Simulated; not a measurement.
# Si2Ru2As, a composed functional: a self-consistent calculation at fixed positions

Program: an electronic-structure code (development build), plane waves with its own PAW datasets. The cell is a known structure type with other elements put in, at an estimated volume. It was generated, and needn't be a real material.

## Input

Lengths are in Å, energies in eV and positions fractional. Keys for the starting density, mixing and convergence are left out.

```yaml
crystal:
  lattice:
    - [0.0, 4.00815074, 0.0]
    - [4.00815074, 0.0, 0.0]
    - [2.00407486, 2.00407486, -4.88474725]
  atoms:
    - { symbol: Si, position: [0.378, 0.378, 0.244], spin: 0.0 }
    - { symbol: Si, position: [0.622, 0.622, 0.756], spin: 0.0 }
    - { symbol: Ru, position: [0.75, 0.25, 0.5], spin: 2.0 }
    - { symbol: Ru, position: [0.25, 0.75, 0.5], spin: 2.0 }
    - { symbol: As, position: [0.0, 0.0, 0.0], spin: 0.0 }
kpoints:
  mp_grid: { grid: [3, 3, 2], shift: [0, 0, 0] }
magnetization:
  spin_polarized: true
scf:
  occupations: { method: fermi_dirac, width: 0.1265 }
hamiltonian:
  pseudopotentials: { kind: paw }
  xc: { exchange: pbesol, correlation: pbesol, exx: { coeff: 0.321 } }
basis:
  ecutwfc: 420
```

## Result

The hybrid ran on the mesh above. Its free energy and density were then corrected to a 5×5×4 mesh, by adding the change that a PBEsol run showed between the two meshes.

- Free energy: -17766.9248 eV per cell, -3553.3850 eV per atom (its zero depends on the PAW datasets)
- Valence electrons: 55
- k-points at the start of the run: 8
- Spin: collinear
- Total spin moment of the cell: about 0.2 μB

Electrons near each atom are the smooth valence density's integral over a sphere (radii in Å: Si 1.40, Ru 1.40, As 1.40). The spheres may overlap, only waves up to 11 Å⁻¹ are summed, and the values aren't ionic charges. The spin moments are the program's own, from other spheres that don't overlap.

| Atom | Electrons | Spin moment, μB |
|---|---|---|
| Si 1 | 3.99 | 0.01 |
| Si 2 | 3.99 | 0.01 |
| Ru 3 | 15.53 | 0.01 |
| Ru 4 | 15.53 | 0.01 |
| As 5 | 13.55 | 0.11 |

Long-wave Fourier components of the smooth valence density, as its integral over the cell times exp(-iG·r), in electrons:

| h k l | d, Å | Re | Im |
|---|---|---|---|
| 0 0 1 | 4.885 | -13.6 | 0.00 |
| 0 1 0 | 3.708 | 8.71 | 0.00 |
| 0 1 1 | 3.708 | 8.71 | 0.00 |
| 1 0 0 | 3.708 | 8.71 | 0.00 |
| 1 0 1 | 3.708 | 8.71 | 0.00 |
| 1 1 1 | 2.834 | -7.02 | 0.00 |
| 1 -1 0 | 2.834 | -6.99 | 0.00 |
| 0 1 2 | 2.527 | 9.57 | 0.00 |
| 0 1 -1 | 2.527 | 9.57 | 0.00 |
| 1 0 2 | 2.527 | 9.57 | 0.00 |
| 1 0 -1 | 2.527 | 9.57 | 0.00 |
| 1 1 0 | 2.451 | 24.1 | 0.00 |
| 1 1 2 | 2.451 | 24.1 | 0.00 |
| 1 -1 1 | 2.451 | 24.1 | 0.00 |

This state isn't known to be the ground state.
